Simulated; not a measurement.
# I2F8Pd2, a composed functional +U: a self-consistent calculation at fixed positions

Program: an electronic-structure code (development build), plane waves with its own PAW datasets. The cell is a known structure type with other elements put in, then strained and with its atoms displaced. It was generated, and needn't be a real material.

## Input

Lengths are in Å, energies in eV and positions fractional. Keys for the starting density, mixing and convergence are left out.

```yaml
crystal:
  lattice:
    - [-0.019499, 6.274547, 0.009231]
    - [6.312586, -0.019499, 0.118896]
    - [3.035504, 3.118903, -5.94728]
  atoms:
    - { symbol: I, position: [0.256903, 0.231013, 0.495264] }
    - { symbol: I, position: [0.794087, 0.694762, 0.512911] }
    - { symbol: F, position: [0.593233, 0.071378, 0.183604] }
    - { symbol: F, position: [0.059036, 0.231992, 0.252313] }
    - { symbol: F, position: [0.243765, 0.726267, 0.248528] }
    - { symbol: F, position: [0.726056, 0.537571, 0.253637] }
    - { symbol: F, position: [0.932139, 0.75449, 0.752858] }
    - { symbol: F, position: [0.457411, 0.959137, 0.747502] }
    - { symbol: F, position: [0.275822, 0.464527, 0.80172] }
    - { symbol: F, position: [0.749274, 0.295038, 0.780211] }
    - { symbol: Pd, position: [0.541912, 0.039096, 0.969535] }
    - { symbol: Pd, position: [0.01467, 0.507513, 0.005057] }
kpoints:
  mp_grid: { grid: [3, 3, 3], shift: [0.5, 0.5, 0.0] }
magnetization:
  spin_polarized: false
scf:
  occupations: { method: fermi_dirac }
  lower_state_search: "off"
hamiltonian:
  pseudopotentials: { kind: paw }
  xc: { exchange: { rpw86: 0.1, b88: 0.9 }, correlation: pbe }
  hubbard:
    projectors: all-electron-ortho-atomic
    sites: [{ species: Pd, l: d, u_eff: 1.79 }]
basis:
  ecutwfc: 420
```

## Result

- Free energy: -35529.6310 eV per cell, -2960.8026 eV per atom (its zero depends on the PAW datasets)
- Energy extrapolated to zero smearing: -35529.4291 eV per cell
- Valence electrons: 126
- k-points at the start of the run: 14
- Spin: not polarised

Electrons near each atom are the smooth valence density's integral over a sphere (radii in Å: I 1.40, F 0.96, Pd 1.40). The spheres may overlap, only waves up to 11 Å⁻¹ are summed, and the values aren't ionic charges.

| Atom | Electrons |
|---|---|
| I 1 | 14.66 |
| I 2 | 14.62 |
| F 3 | 6.69 |
| F 4 | 6.57 |
| F 5 | 6.56 |
| F 6 | 6.59 |
| F 7 | 6.57 |
| F 8 | 6.56 |
| F 9 | 6.70 |
| F 10 | 6.80 |
| Pd 11 | 17.94 |
| Pd 12 | 17.38 |

Eigenvalues of the Hubbard occupation matrices (for one spin):

- Pd 11 4d: 0.43 0.91 0.95 0.96 0.96
- Pd 12 4d: 0.41 0.94 0.95 0.97 0.98

Long-wave Fourier components of the smooth valence density, as its integral over the cell times exp(-iG·r), in electrons:

| h k l | d, Å | Re | Im |
|---|---|---|---|
| 0 0 1 | 6.008 | 8.36 | 3.23 |
| 0 1 0 | 5.674 | -5.91 | -4.66 |
| 1 0 0 | 5.569 | 2.13 | 4.14 |
| 1 0 1 | 5.555 | -7.57 | -1.08 |
| 0 1 1 | 5.502 | -0.14 | -1.93 |
| 1 -1 0 | 4.463 | -20.0 | -8.94 |
| 1 1 1 | 4.435 | -15.4 | 8.89 |
| 1 -1 1 | 3.625 | -45.6 | 8.89 |
| 1 1 0 | 3.618 | -48.2 | 7.81 |
| 1 -1 -1 | 3.542 | -51.5 | 12.9 |
| 1 1 2 | 3.521 | -46.0 | 9.07 |
| 0 1 -1 | 3.440 | 3.99 | -6.35 |
| 1 0 -1 | 3.381 | -1.85 | 6.93 |
| 1 0 2 | 3.372 | 7.58 | -2.71 |

This state isn't known to be the ground state.
